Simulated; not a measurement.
# P2Ir2Ba, LDA: a self-consistent calculation at fixed positions

Program: an electronic-structure code (development build), plane waves with its own PAW datasets. The cell is strained, with displaced atoms. It was generated, and needn't be a real material.

## Input

Lengths are in Å, energies in eV and positions fractional. Keys for the starting density, mixing and convergence are left out.

```yaml
crystal:
  lattice:
    - [0.054378, 3.942221, -0.037807]
    - [3.859956, 0.054378, 0.035757]
    - [1.900207, 2.058526, -5.960951]
  atoms:
    - { symbol: P, position: [0.337559, 0.354055, 0.295981] }
    - { symbol: P, position: [0.635151, 0.65168, 0.704077] }
    - { symbol: Ir, position: [0.719565, 0.269514, 0.506956] }
    - { symbol: Ir, position: [0.238824, 0.76182, 0.498731] }
    - { symbol: Ba, position: [0.011787, 0.008656, 0.991691] }
kpoints:
  mp_grid: { grid: [5, 5, 3], shift: [0.5, 0.0, 0.0] }
magnetization:
  spin_polarized: false
scf:
  occupations: { method: fermi_dirac }
  lower_state_search: "off"
hamiltonian:
  pseudopotentials: { kind: paw }
  xc: lda
basis:
  ecutwfc: 420
```

## Result

- Free energy: -30562.5482 eV per cell, -6112.5096 eV per atom (its zero depends on the PAW datasets)
- Energy extrapolated to zero smearing: -30562.5050 eV per cell
- Valence electrons: 54
- k-points at the start of the run: 38
- Spin: not polarised

Electrons near each atom are the smooth valence density's integral over a sphere (radii in Å: P 1.39, Ir 1.40, Ba 1.40). The spheres may overlap, only waves up to 11 Å⁻¹ are summed, and the values aren't ionic charges.

| Atom | Electrons |
|---|---|
| P 1 | 5.38 |
| P 2 | 5.52 |
| Ir 3 | 16.58 |
| Ir 4 | 16.56 |
| Ba 5 | 7.46 |

Long-wave Fourier components of the smooth valence density, as its integral over the cell times exp(-iG·r), in electrons:

| h k l | d, Å | Re | Im |
|---|---|---|---|
| 0 0 1 | 5.958 | -24.2 | 0.92 |
| 1 0 1 | 3.764 | 2.53 | -0.30 |
| 1 0 0 | 3.719 | 0.27 | -0.82 |
| 0 1 0 | 3.692 | 1.10 | -0.14 |
| 0 1 1 | 3.650 | 2.79 | -0.09 |
| 0 0 2 | 2.979 | 19.9 | -0.36 |
| 1 0 2 | 2.826 | 5.70 | 0.32 |
| 1 1 1 | 2.796 | -12.6 | -0.27 |
| 0 1 -1 | 2.795 | 5.67 | -0.35 |
| 1 0 -1 | 2.770 | 7.12 | 0.11 |
| 0 1 2 | 2.741 | 4.03 | 0.28 |
| 1 -1 0 | 2.719 | -11.8 | -3.85 |
| 1 1 2 | 2.532 | 18.2 | -0.17 |
| 1 1 0 | 2.531 | 18.2 | 0.18 |

This state isn't known to be the ground state.
